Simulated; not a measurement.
# Co10Tb2, PBE: a self-consistent calculation at fixed positions

Program: an electronic-structure code (development build), plane waves with its own PAW datasets. The cell matches entry 1524504 of the Crystallography Open Database, at 0.991 times its volume per atom.

## Input

Lengths are in Å, energies in eV and positions fractional. Keys for the starting density, mixing and convergence are left out.

```yaml
crystal:
  lattice:
    - [9.86455236, 0.0, 0.0]
    - [-2.46613809, 4.27147879, 0.0]
    - [0.0, 0.0, 3.97014832]
  atoms:
    - { symbol: Co, position: [0.16665, 0.6667, 0.0] }
    - { symbol: Co, position: [0.66665, 0.6667, 0.0] }
    - { symbol: Co, position: [0.3333, 0.3333, 0.0] }
    - { symbol: Co, position: [0.8333, 0.3333, 0.0] }
    - { symbol: Co, position: [0.25, 0.0, 0.5] }
    - { symbol: Co, position: [0.75, 0.0, 0.5] }
    - { symbol: Co, position: [0.25, 0.5, 0.5] }
    - { symbol: Co, position: [0.75, 0.5, 0.5] }
    - { symbol: Co, position: [0.0, 0.5, 0.5] }
    - { symbol: Co, position: [0.5, 0.5, 0.5] }
    - { symbol: Tb, position: [0.0, 0.0, 0.0] }
    - { symbol: Tb, position: [0.5, 0.0, 0.0] }
kpoints:
  mp_grid: { grid: [2, 4, 5], shift: [0.5, 0.0, 0.5] }
magnetization:
  spin_polarized: true
scf:
  occupations: { method: fermi_dirac }
hamiltonian:
  pseudopotentials: { kind: paw }
  xc: pbe
basis:
  ecutwfc: 420
```

## Result

- Free energy: -71150.5443 eV per cell, -5929.2120 eV per atom (its zero depends on the PAW datasets)
- Energy extrapolated to zero smearing: -71150.1338 eV per cell
- Valence electrons: 208
- k-points at the start of the run: 12
- Spin: collinear

Electrons near each atom are the smooth valence density's integral over a sphere (radii in Å: Co 1.39, Tb 1.40). The spheres may overlap, only waves up to 11 Å⁻¹ are summed, and the values aren't ionic charges. The spin moments are the program's own, from other spheres that don't overlap.

| Atom | Electrons | Spin moment, μB |
|---|---|---|
| Co 1 | 16.89 | 1.54 |
| Co 2 | 16.89 | 1.54 |
| Co 3 | 16.89 | 1.54 |
| Co 4 | 16.89 | 1.54 |
| Co 5 | 16.90 | 1.56 |
| Co 6 | 16.90 | 1.56 |
| Co 7 | 16.90 | 1.56 |
| Co 8 | 16.90 | 1.56 |
| Co 9 | 16.90 | 1.55 |
| Co 10 | 16.90 | 1.55 |
| Tb 11 | 16.79 | 5.78 |
| Tb 12 | 16.79 | 5.78 |

Long-wave Fourier components of the smooth valence density, as its integral over the cell times exp(-iG·r), in electrons:

| h k l | d, Å | Re | Im |
|---|---|---|---|
| 0 1 0 | 4.271 | -29.2 | 0.00 |
| 2 0 0 | 4.271 | -29.2 | -0.01 |
| 2 -1 0 | 4.271 | -29.3 | -0.01 |
| 0 0 1 | 3.970 | -0.56 | 0.00 |
| 0 1 1 | 2.908 | 22.5 | 0.00 |
| 0 1 -1 | 2.908 | 22.5 | 0.00 |
| 2 0 1 | 2.908 | 22.5 | -0.01 |
| 2 0 -1 | 2.908 | 22.5 | -0.01 |
| 2 -1 1 | 2.908 | 22.4 | -0.01 |
| 2 -1 -1 | 2.908 | 22.4 | -0.01 |
| 2 1 0 | 2.466 | 41.6 | 0.01 |
| 2 -2 0 | 2.466 | 41.6 | 0.01 |
| 4 -1 0 | 2.466 | 41.6 | 0.03 |
| 0 2 0 | 2.136 | 56.6 | 0.00 |

This state isn't known to be the ground state. An open f shell has many self-consistent states, and a run often ends in a higher one.
